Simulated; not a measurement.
# ErY2Si2, PBE: a self-consistent calculation at fixed positions

Program: an electronic-structure code (development build), plane waves with its own PAW datasets. The cell is a known structure type with other elements put in, then strained and with its atoms displaced. It was generated, and needn't be a real material.

## Input

Lengths are in Å, energies in eV and positions fractional. Keys for the starting density, mixing and convergence are left out.

```yaml
crystal:
  lattice:
    - [0.008753, 4.389922, 0.100681]
    - [4.643634, 0.008753, -0.055034]
    - [2.390676, 2.081371, -5.431066]
  atoms:
    - { symbol: Er, position: [0.971072, 0.932284, 0.000387] }
    - { symbol: "Y", position: [0.777299, 0.282515, 0.485532] }
    - { symbol: "Y", position: [0.266685, 0.734006, 0.49915] }
    - { symbol: Si, position: [0.345074, 0.378875, 0.208139] }
    - { symbol: Si, position: [0.604986, 0.613045, 0.787751] }
kpoints:
  mp_grid: { grid: [4, 4, 4], shift: [0.5, 0.0, 0.0] }
magnetization:
  spin_polarized: false
scf:
  occupations: { method: gaussian, width: 0.0362 }
  lower_state_search: "off"
hamiltonian:
  pseudopotentials: { kind: paw }
  xc: pbe
basis:
  ecutwfc: 420
```

## Result

- Free energy: -21055.4412 eV per cell, -4211.0882 eV per atom (its zero depends on the PAW datasets)
- Energy extrapolated to zero smearing: -21055.4289 eV per cell
- Valence electrons: 52
- k-points at the start of the run: 32
- Spin: not polarised

Electrons near each atom are the smooth valence density's integral over a sphere (radii in Å: Er 1.40, Y 1.40, Si 1.40). The spheres may overlap, only waves up to 11 Å⁻¹ are summed, and the values aren't ionic charges.

| Atom | Electrons |
|---|---|
| Er 1 | 19.99 |
| Y 2 | 9.23 |
| Y 3 | 9.19 |
| Si 4 | 3.64 |
| Si 5 | 3.58 |

Long-wave Fourier components of the smooth valence density, as its integral over the cell times exp(-iG·r), in electrons:

| h k l | d, Å | Re | Im |
|---|---|---|---|
| 0 0 1 | 5.449 | 3.30 | -0.85 |
| 0 1 1 | 4.308 | 13.8 | 7.08 |
| 0 1 0 | 4.235 | 10.3 | 7.23 |
| 1 0 0 | 4.134 | 14.6 | 2.58 |
| 1 0 1 | 4.008 | 13.3 | 2.37 |
| 1 1 1 | 3.196 | 3.95 | 10.7 |
| 1 -1 0 | 3.181 | 6.16 | -2.35 |
| 0 1 2 | 2.894 | 13.0 | 5.82 |
| 1 0 -1 | 2.861 | 14.3 | 2.99 |
| 0 1 -1 | 2.828 | 15.5 | 5.62 |
| 1 -1 -1 | 2.807 | 23.3 | -4.60 |
| 1 1 0 | 2.776 | 20.6 | 6.11 |
| 1 0 2 | 2.738 | 13.4 | 2.61 |
| 1 1 2 | 2.737 | 21.3 | 6.97 |

This state isn't known to be the ground state.
